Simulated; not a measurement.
# ZrF6Ca2, revPBE: a self-consistent calculation at fixed positions

Program: an electronic-structure code (development build), plane waves with its own PAW datasets. The cell is a known structure type with other elements put in, at an estimated volume. It was generated, and needn't be a real material.

## Input

Lengths are in Å, energies in eV and positions fractional. Keys for the starting density, mixing and convergence are left out.

```yaml
crystal:
  lattice:
    - [2.734836, 4.736871, 0.0]
    - [-2.734836, 4.736871, 0.0]
    - [0.0, 0.0, 5.122904]
  atoms:
    - { symbol: Zr, position: [0.0, 0.0, 0.0] }
    - { symbol: F, position: [0.6724, 0.3276, 0.255] }
    - { symbol: F, position: [0.0, 0.6724, 0.255] }
    - { symbol: F, position: [0.3276, 0.0, 0.255] }
    - { symbol: F, position: [0.0, 0.3276, 0.745] }
    - { symbol: F, position: [0.3276, 0.6724, 0.745] }
    - { symbol: F, position: [0.6724, 0.0, 0.745] }
    - { symbol: Ca, position: [0.3333, 0.3334, 0.5] }
    - { symbol: Ca, position: [0.6667, 0.6666, 0.5] }
kpoints:
  mp_grid: { grid: [4, 4, 4], shift: [0.0, 0.0, 0.0] }
magnetization:
  spin_polarized: false
scf:
  occupations: { method: gaussian, width: 0.0101 }
  lower_state_search: "off"
hamiltonian:
  pseudopotentials: { kind: paw }
  xc: revpbe
basis:
  ecutwfc: 420
```

## Result

- Free energy: -12699.4041 eV per cell, -1411.0449 eV per atom (its zero depends on the PAW datasets)
- Energy extrapolated to zero smearing: -12699.4028 eV per cell
- Valence electrons: 74
- k-points at the start of the run: 24
- Spin: not polarised

Electrons near each atom are the smooth valence density's integral over a sphere (radii in Å: Zr 1.40, F 0.96, Ca 1.40). The spheres may overlap, only waves up to 11 Å⁻¹ are summed, and the values aren't ionic charges.

| Atom | Electrons |
|---|---|
| Zr 1 | 10.15 |
| F 2 | 6.76 |
| F 3 | 6.76 |
| F 4 | 6.76 |
| F 5 | 6.76 |
| F 6 | 6.76 |
| F 7 | 6.76 |
| Ca 8 | 8.76 |
| Ca 9 | 8.76 |

Long-wave Fourier components of the smooth valence density, as its integral over the cell times exp(-iG·r), in electrons:

| h k l | d, Å | Re | Im |
|---|---|---|---|
| 0 0 1 | 5.123 | -7.69 | 0.00 |
| 0 1 0 | 4.737 | 1.95 | 0.00 |
| 1 0 0 | 4.737 | 1.96 | 0.00 |
| 1 1 0 | 4.737 | 1.96 | 0.00 |
| 0 1 1 | 3.478 | 13.2 | 0.00 |
| 0 1 -1 | 3.478 | 13.2 | 0.00 |
| 1 0 1 | 3.478 | 13.2 | 0.00 |
| 1 0 -1 | 3.478 | 13.2 | 0.00 |
| 1 1 1 | 3.478 | 13.2 | 0.00 |
| 1 1 -1 | 3.478 | 13.2 | 0.00 |
| 1 2 0 | 2.735 | 0.16 | 0.00 |
| 1 -1 0 | 2.735 | 0.16 | 0.00 |
| 2 1 0 | 2.735 | 0.16 | 0.00 |
| 0 0 2 | 2.562 | -15.1 | 0.00 |

This state isn't known to be the ground state.
